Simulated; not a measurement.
# Li2CuRh2, PBE: a self-consistent calculation at fixed positions

Program: an electronic-structure code (development build), plane waves with its own PAW datasets. The cell is a known structure type with other elements put in, at an estimated volume. It was generated, and needn't be a real material.

## Input

Lengths are in Å, energies in eV and positions fractional. Keys for the starting density, mixing and convergence are left out.

```yaml
crystal:
  lattice:
    - [0.0, 3.096499, 0.0]
    - [3.960477, 0.0, 0.0]
    - [1.980238, 1.54825, -5.079734]
  atoms:
    - { symbol: Li, position: [0.2869, 0.7869, 0.4262] }
    - { symbol: Li, position: [0.7131, 0.2131, 0.5738] }
    - { symbol: Cu, position: [0.0, 0.5, 0.0] }
    - { symbol: Rh, position: [0.3578, 0.3578, 0.2844] }
    - { symbol: Rh, position: [0.6422, 0.6422, 0.7156] }
kpoints:
  mp_grid: { grid: [6, 5, 4], shift: [0.0, 0.0, 0.0] }
magnetization:
  spin_polarized: false
scf:
  occupations: { method: fermi_dirac, width: 0.0608 }
  lower_state_search: "off"
hamiltonian:
  pseudopotentials: { kind: paw }
  xc: pbe
basis:
  ecutwfc: 420
```

## Result

- Free energy: -19833.1760 eV per cell, -3966.6352 eV per atom (its zero depends on the PAW datasets)
- Energy extrapolated to zero smearing: -19833.1520 eV per cell
- Valence electrons: 59
- k-points at the start of the run: 62
- Spin: not polarised

Electrons near each atom are the smooth valence density's integral over a sphere (radii in Å: Li 1.40, Cu 1.40, Rh 1.40). The spheres may overlap, only waves up to 11 Å⁻¹ are summed, and the values aren't ionic charges.

| Atom | Electrons |
|---|---|
| Li 1 | 4.71 |
| Li 2 | 4.71 |
| Cu 3 | 20.10 |
| Rh 4 | 16.82 |
| Rh 5 | 16.82 |

Long-wave Fourier components of the smooth valence density, as its integral over the cell times exp(-iG·r), in electrons:

| h k l | d, Å | Re | Im |
|---|---|---|---|
| 0 0 1 | 5.080 | 6.57 | 0.00 |
| 0 1 0 | 3.690 | -30.3 | 0.00 |
| 0 1 1 | 3.690 | -30.3 | 0.00 |
| 1 0 0 | 2.962 | 0.24 | 0.00 |
| 1 0 1 | 2.962 | 0.24 | 0.00 |
| 0 1 2 | 2.574 | 1.03 | 0.00 |
| 0 1 -1 | 2.574 | 1.03 | 0.00 |
| 0 0 2 | 2.540 | -1.28 | 0.00 |
| 1 -1 0 | 2.439 | 1.22 | 0.00 |
| 1 1 1 | 2.439 | 1.22 | 0.00 |
| 1 0 -1 | 2.285 | 29.1 | 0.00 |
| 1 0 2 | 2.285 | 29.1 | 0.00 |
| 1 -1 -1 | 2.199 | -12.7 | 0.00 |
| 1 -1 1 | 2.199 | -12.7 | 0.00 |

This state isn't known to be the ground state.
